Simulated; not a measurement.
# PtTl2Cl6Br, PBE: a self-consistent calculation at fixed positions

Program: an electronic-structure code (development build), plane waves with its own PAW datasets. The cell is a crystal's, with a point defect. It was generated, and needn't be a real material.

## Input

Lengths are in Å, energies in eV and positions fractional. Keys for the starting density, mixing and convergence are left out.

```yaml
crystal:
  lattice:
    - [0.014483, 5.182672, 5.215271]
    - [5.223128, -0.01501, 5.244765]
    - [5.209536, 5.198573, -0.001418]
  atoms:
    - { symbol: Pt, position: [0.988209, 0.967072, 0.995577] }
    - { symbol: Tl, position: [0.286467, 0.221238, 0.23529] }
    - { symbol: Tl, position: [0.757671, 0.796795, 0.685078] }
    - { symbol: Cl, position: [0.776414, 0.244886, 0.253638] }
    - { symbol: Cl, position: [0.231951, 0.794171, 0.240974] }
    - { symbol: Cl, position: [0.214764, 0.787654, 0.793414] }
    - { symbol: Cl, position: [0.733567, 0.257888, 0.756293] }
    - { symbol: Cl, position: [0.193942, 0.285756, 0.767951] }
    - { symbol: Cl, position: [0.750855, 0.764947, 0.209894] }
    - { symbol: Br, position: [0.499959, 0.535142, 0.378031] }
kpoints:
  mp_grid: { grid: [3, 3, 3], shift: [0.5, 0.5, 0.5] }
magnetization:
  spin_polarized: false
scf:
  occupations: { method: fermi_dirac }
  lower_state_search: "off"
hamiltonian:
  pseudopotentials: { kind: paw }
  xc: pbe
basis:
  ecutwfc: 420
```

## Result

- Free energy: -44673.2986 eV per cell, -4467.3299 eV per atom (its zero depends on the PAW datasets)
- Energy extrapolated to zero smearing: -44673.2294 eV per cell
- Valence electrons: 93
- k-points at the start of the run: 14
- Spin: not polarised

Electrons near each atom are the smooth valence density's integral over a sphere (radii in Å: Pt 1.40, Tl 1.40, Cl 1.28, Br 1.40). The spheres may overlap, only waves up to 11 Å⁻¹ are summed, and the values aren't ionic charges.

| Atom | Electrons |
|---|---|
| Pt 1 | 17.16 |
| Tl 2 | 11.06 |
| Tl 3 | 11.06 |
| Cl 4 | 6.20 |
| Cl 5 | 6.26 |
| Cl 6 | 6.58 |
| Cl 7 | 6.12 |
| Cl 8 | 6.11 |
| Cl 9 | 6.26 |
| Br 10 | 6.19 |

Long-wave Fourier components of the smooth valence density, as its integral over the cell times exp(-iG·r), in electrons:

| h k l | d, Å | Re | Im |
|---|---|---|---|
| 0 1 0 | 6.041 | 17.0 | 3.62 |
| 0 0 1 | 6.020 | 12.5 | -3.99 |
| 1 1 1 | 6.018 | 9.60 | 1.70 |
| 1 0 0 | 5.996 | 12.6 | 1.85 |
| 1 1 0 | 5.231 | 10.6 | 5.34 |
| 0 1 1 | 5.209 | 10.5 | 2.17 |
| 1 0 1 | 5.198 | 9.83 | 2.89 |
| 1 2 1 | 3.701 | 22.1 | 9.09 |
| 0 1 -1 | 3.698 | 20.5 | -1.53 |
| 1 0 -1 | 3.681 | 22.7 | -9.69 |
| 1 1 2 | 3.680 | 19.8 | 17.4 |
| 1 -1 0 | 3.679 | 23.1 | -2.77 |
| 2 1 1 | 3.676 | 22.4 | 0.78 |
| 1 2 0 | 3.161 | 3.73 | 7.59 |

This state isn't known to be the ground state.
